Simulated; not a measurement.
# PbCl4, BLYP: a self-consistent calculation at fixed positions

Program: an electronic-structure code (development build), plane waves with its own PAW datasets. The system is an isolated atom, molecule or cluster in a periodic box.

## Input

Lengths are in Å, energies in eV and positions fractional. Keys for the starting density, mixing and convergence are left out.

```yaml
crystal:
  lattice:
    - [11.436565, 0.0, 0.0]
    - [0.0, 9.782386, 0.0]
    - [0.0, 0.0, 11.626461]
  atoms:
    - { symbol: Pb, position: [0.50256429, 0.495115937, 0.498557511] }
    - { symbol: Cl, position: [0.324309658, 0.613503713, 0.429481683] }
    - { symbol: Cl, position: [0.4794635, 0.620850311, 0.680987302] }
    - { symbol: Cl, position: [0.675690342, 0.396156428, 0.577686305] }
    - { symbol: Cl, position: [0.52383249, 0.379149689, 0.319012698] }
kpoints:
  mp_grid: { grid: [1, 1, 1], shift: [0.0, 0.0, 0.0] }
magnetization:
  spin_polarized: false
scf:
  occupations: { method: gaussian, width: 0.1586 }
  lower_state_search: "off"
hamiltonian:
  pseudopotentials: { kind: paw }
  xc: blyp
basis:
  ecutwfc: 420
```

## Result

- Free energy: -16275.2034 eV per cell, -3255.0407 eV per atom (its zero depends on the PAW datasets)
- Energy extrapolated to zero smearing: -16275.2034 eV per cell
- Valence electrons: 42
- k-points at the start of the run: 1
- Spin: not polarised

Electrons near each atom are the smooth valence density's integral over a sphere (radii in Å: Pb 1.40, Cl 1.28). The spheres may overlap, only waves up to 11 Å⁻¹ are summed, and the values aren't ionic charges.

| Atom | Electrons |
|---|---|
| Pb 1 | 12.00 |
| Cl 2 | 6.11 |
| Cl 3 | 6.12 |
| Cl 4 | 6.15 |
| Cl 5 | 6.14 |

Long-wave Fourier components of the smooth valence density, as its integral over the cell times exp(-iG·r), in electrons:

| h k l | d, Å | Re | Im |
|---|---|---|---|
| 0 0 1 | 11.627 | -30.6 | 0.17 |
| 1 0 0 | 11.437 | -32.3 | 0.32 |
| 0 1 0 | 9.782 | -32.5 | -0.03 |
| 1 0 1 | 8.153 | 19.2 | -0.17 |
| 1 0 -1 | 8.153 | 26.3 | -0.08 |
| 0 1 1 | 7.485 | 20.2 | -0.20 |
| 0 1 -1 | 7.485 | 29.0 | 0.21 |
| 1 1 0 | 7.434 | 33.9 | -0.29 |
| 1 -1 0 | 7.434 | 17.1 | -0.67 |
| 1 1 1 | 6.263 | -16.9 | 0.12 |
| 1 1 -1 | 6.263 | -34.0 | 0.13 |
| 1 -1 1 | 6.263 | -15.4 | 0.60 |
| 1 -1 -1 | 6.263 | -8.94 | 0.37 |
| 0 0 2 | 5.813 | 10.5 | -0.11 |

This state isn't known to be the ground state.
